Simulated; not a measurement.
# Cu4Cr8S16, r2SCAN +U: a self-consistent calculation at fixed positions

Program: an electronic-structure code (development build), plane waves with its own PAW datasets. The cell is a crystal's, with a point defect. It was generated, and needn't be a real material.

## Input

Lengths are in Å, energies in eV and positions fractional. Keys for the starting density, mixing and convergence are left out.

```yaml
crystal:
  lattice:
    - [-5.152855, 0.016975, 5.085361]
    - [4.850729, 0.06768, 4.783235]
    - [0.050705, 9.52017, 0.084655]
  atoms:
    - { symbol: Cu, position: [0.003386, 0.006231, 0.006879] }
    - { symbol: Cu, position: [0.50827, 0.510116, 0.507651] }
    - { symbol: Cu, position: [0.010215, 0.521426, 0.259559] }
    - { symbol: Cu, position: [0.494824, 0.001277, 0.755962] }
    - { symbol: Cr, position: [0.013603, 0.248865, 0.621304] }
    - { symbol: Cr, position: [0.500094, 0.758204, 0.132784] }
    - { symbol: S, position: [0.244195, 0.49344, 0.870835] }
    - { symbol: Cr, position: [0.744809, 0.004938, 0.36364] }
    - { symbol: Cr, position: [0.253172, 0.993741, 0.377037] }
    - { symbol: Cr, position: [0.754161, 0.495858, 0.870631] }
    - { symbol: Cr, position: [0.012159, 0.759548, 0.617701] }
    - { symbol: Cr, position: [0.508679, 0.259221, 0.123045] }
    - { symbol: S, position: [0.002824, 0.779972, 0.392185] }
    - { symbol: S, position: [0.475537, 0.271806, 0.884548] }
    - { symbol: S, position: [0.273279, 0.012187, 0.131634] }
    - { symbol: S, position: [0.760652, 0.490662, 0.643272] }
    - { symbol: S, position: [0.264079, 0.494742, 0.113763] }
    - { symbol: S, position: [0.775415, 0.002556, 0.628576] }
    - { symbol: Cr, position: [0.023739, 0.26477, 0.868907] }
    - { symbol: S, position: [0.497471, 0.762834, 0.367147] }
    - { symbol: S, position: [0.251221, 0.014868, 0.610595] }
    - { symbol: S, position: [0.738711, 0.496122, 0.111191] }
    - { symbol: S, position: [0.993678, 0.732507, 0.879565] }
    - { symbol: S, position: [0.506241, 0.23226, 0.372512] }
    - { symbol: S, position: [0.981579, 0.230782, 0.381806] }
    - { symbol: S, position: [0.527915, 0.733232, 0.883274] }
    - { symbol: S, position: [0.219002, 0.503217, 0.631488] }
    - { symbol: S, position: [0.715334, 0.00185, 0.131032] }
kpoints:
  mp_grid: { grid: [3, 3, 2], shift: [0.0, 0.5, 0.5] }
magnetization:
  spin_polarized: false
scf:
  occupations: { method: fermi_dirac }
  lower_state_search: "off"
hamiltonian:
  pseudopotentials: { kind: paw }
  xc: r2scan
  hubbard:
    projectors: all-electron-ortho-atomic
    sites:
      - { species: Cr, l: d, u_eff: 6.18 }
      - { species: Cu, l: d, u_eff: 3.15 }
basis:
  ecutwfc: 500
```

## Result

- Free energy: -68039.5378 eV per cell, -2429.9835 eV per atom (its zero depends on the PAW datasets)
- Energy extrapolated to zero smearing: -68039.3807 eV per cell
- Valence electrons: 284
- k-points at the start of the run: 9
- Spin: not polarised

Electrons near each atom are the smooth valence density's integral over a sphere (radii in Å: Cu 1.40, Cr 1.40, S 1.32). The spheres may overlap, only waves up to 11 Å⁻¹ are summed, and the values aren't ionic charges.

| Atom | Electrons |
|---|---|
| Cu 1 | 18.86 |
| Cu 2 | 18.84 |
| Cu 3 | 18.77 |
| Cu 4 | 18.90 |
| Cr 5 | 13.70 |
| Cr 6 | 13.59 |
| S 7 | 5.55 |
| Cr 8 | 13.53 |
| Cr 9 | 13.53 |
| Cr 10 | 13.70 |
| Cr 11 | 13.60 |
| Cr 12 | 13.72 |
| S 13 | 5.66 |
| S 14 | 5.51 |
| S 15 | 5.52 |
| S 16 | 5.55 |
| S 17 | 5.44 |
| S 18 | 5.43 |
| Cr 19 | 13.37 |
| S 20 | 5.60 |
| S 21 | 5.59 |
| S 22 | 5.50 |
| S 23 | 5.41 |
| S 24 | 5.47 |
| S 25 | 5.49 |
| S 26 | 5.43 |
| S 27 | 5.54 |
| S 28 | 5.61 |

Eigenvalues of the Hubbard occupation matrices (for one spin):

- Cu 1 3d: 0.96 0.97 0.98 0.99 0.99
- Cu 2 3d: 0.96 0.97 0.98 0.99 0.99
- Cu 3 3d: 0.95 0.97 0.98 0.99 0.99
- Cu 4 3d: 0.95 0.97 0.97 0.98 0.99
- Cr 5 3d: 0.07 0.21 0.32 0.93 0.95
- Cr 6 3d: 0.06 0.21 0.31 0.87 0.97
- Cr 8 3d: 0.09 0.11 0.57 0.59 0.98
- Cr 9 3d: 0.07 0.12 0.54 0.62 0.98
- Cr 10 3d: 0.08 0.13 0.47 0.77 0.96
- Cr 11 3d: 0.06 0.21 0.29 0.90 0.96
- Cr 12 3d: 0.07 0.26 0.28 0.89 0.95
- Cr 19 3d: 0.05 0.06 0.33 0.96 0.97

Long-wave Fourier components of the smooth valence density, as the integral over the cell of the density times exp(-iG·r), in electrons:

| h k l | d, Å | Re | Im |
|---|---|---|---|
| 0 0 1 | 9.519 | -0.74 | -0.36 |
| 1 0 0 | 7.239 | 6.72 | 4.22 |
| 0 1 0 | 6.811 | 8.15 | -6.81 |
| 1 0 1 | 5.776 | -2.99 | 14.4 |
| 1 0 -1 | 5.748 | 2.74 | -2.73 |
| 0 1 1 | 5.592 | 11.1 | -9.15 |
| 0 1 -1 | 5.487 | -6.55 | -6.66 |
| 1 -1 0 | 4.995 | -0.28 | -1.78 |
| 1 1 0 | 4.927 | -2.81 | -14.8 |
| 0 0 2 | 4.759 | -0.46 | -0.31 |
| 1 -1 -1 | 4.443 | 1.39 | -3.39 |
| 1 1 1 | 4.408 | 10.6 | -11.4 |
| 1 -1 1 | 4.402 | 2.45 | 4.12 |
| 1 1 -1 | 4.344 | -18.3 | -4.45 |

This state isn't known to be the ground state. Spin polarisation was switched off, and a magnetic state may lie much lower.
